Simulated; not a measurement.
# Sr2RuO3, PBE +U with spin-orbit coupling: a self-consistent calculation at fixed positions

Program: an electronic-structure code (development build), plane waves with its own PAW datasets. The cell is a crystal's, with a point defect. It was generated, and needn't be a real material.

## Input

Lengths are in Å, energies in eV and positions fractional. Keys for the starting density, mixing and convergence are left out.

```yaml
crystal:
  lattice:
    - [0.005887, 3.779253, -0.002286]
    - [3.780223, 0.005887, -0.021514]
    - [1.928352, 1.896321, -6.287672]
  atoms:
    - { symbol: Sr, position: [0.360421, 0.400728, 0.278841] }
    - { symbol: Sr, position: [0.610979, 0.635618, 0.701079] }
    - { symbol: Ru, position: [0.054875, 0.931146, 0.014154], spin: 2, spin_axis: [0.28173, 0.27705, -0.91862] }
    - { symbol: O, position: [0.535565, 0.046092, 0.984859] }
    - { symbol: O, position: [0.154799, 0.204465, 0.675576] }
    - { symbol: O, position: [0.844777, 0.845495, 0.305937] }
kpoints:
  mp_grid: { grid: [5, 5, 3], shift: [0.5, 0.0, 0.0] }
magnetization:
  noncollinear: true
  spin_orbit: true
scf:
  occupations: { method: fermi_dirac }
hamiltonian:
  pseudopotentials: { kind: paw_fr }
  xc: pbe
  hubbard:
    projectors: all-electron-ortho-atomic
    sites: [{ species: Ru, l: d, u_eff: 2.56 }]
basis:
  ecutwfc: 420
```

## Result

- Free energy: -14673.3336 eV per cell, -2445.5556 eV per atom (its zero depends on the PAW datasets)
- Energy extrapolated to zero smearing: -14673.3322 eV per cell
- Valence electrons: 54
- k-points at the start of the run: 75
- Spin: spinor wavefunctions
- Total spin moment of the cell: about (1.9, -0.2, -0.2) μB

Electrons near each atom are the smooth valence density's integral over a sphere (radii in Å: Sr 1.40, Ru 1.40, O 0.95). The spheres may overlap, only waves up to 11 Å⁻¹ are summed, and the values aren't ionic charges. The spin moments are the program's own, under a smooth weight round each atom that overlaps its neighbours', so an atom can show some of a neighbour's spin and they needn't add up to the total.

| Atom | Electrons | Spin moment (x, y, z), μB |
|---|---|---|
| Sr 1 | 8.20 | 0.01, 0.00, 0.00 |
| Sr 2 | 8.16 | 0.01, 0.00, 0.00 |
| Ru 3 | 15.88 | 1.27, -0.11, -0.15 |
| O 4 | 5.83 | 0.34, -0.03, -0.04 |
| O 5 | 5.63 | 0.09, -0.01, -0.01 |
| O 6 | 5.73 | 0.26, -0.02, -0.03 |

Eigenvalues of the Hubbard occupation matrices (spin and orbital together):

- Ru 3 4d: 0.22 0.28 0.39 0.43 0.83 0.86 0.94 0.96 0.98 0.98

Long-wave Fourier components of the smooth valence density, as its integral over the cell times exp(-iG·r), in electrons:

| h k l | d, Å | Re | Im |
|---|---|---|---|
| 0 0 1 | 6.276 | 11.2 | -1.15 |
| 0 1 1 | 3.631 | 16.4 | 2.47 |
| 1 0 1 | 3.620 | 4.73 | -4.63 |
| 1 0 0 | 3.618 | 3.34 | -3.45 |
| 0 1 0 | 3.608 | 10.5 | 3.45 |
| 0 0 2 | 3.138 | -0.48 | -2.84 |
| 0 1 2 | 2.821 | 13.0 | 2.30 |
| 1 0 2 | 2.806 | 3.04 | -3.69 |
| 1 0 -1 | 2.803 | 3.73 | -0.33 |
| 0 1 -1 | 2.789 | 10.1 | 3.46 |
| 1 1 1 | 2.677 | 20.7 | 1.19 |
| 1 -1 0 | 2.668 | 17.8 | -3.32 |
| 1 1 2 | 2.470 | -1.78 | 0.23 |
| 1 -1 -1 | 2.462 | -1.96 | -5.32 |

This state isn't known to be the ground state.
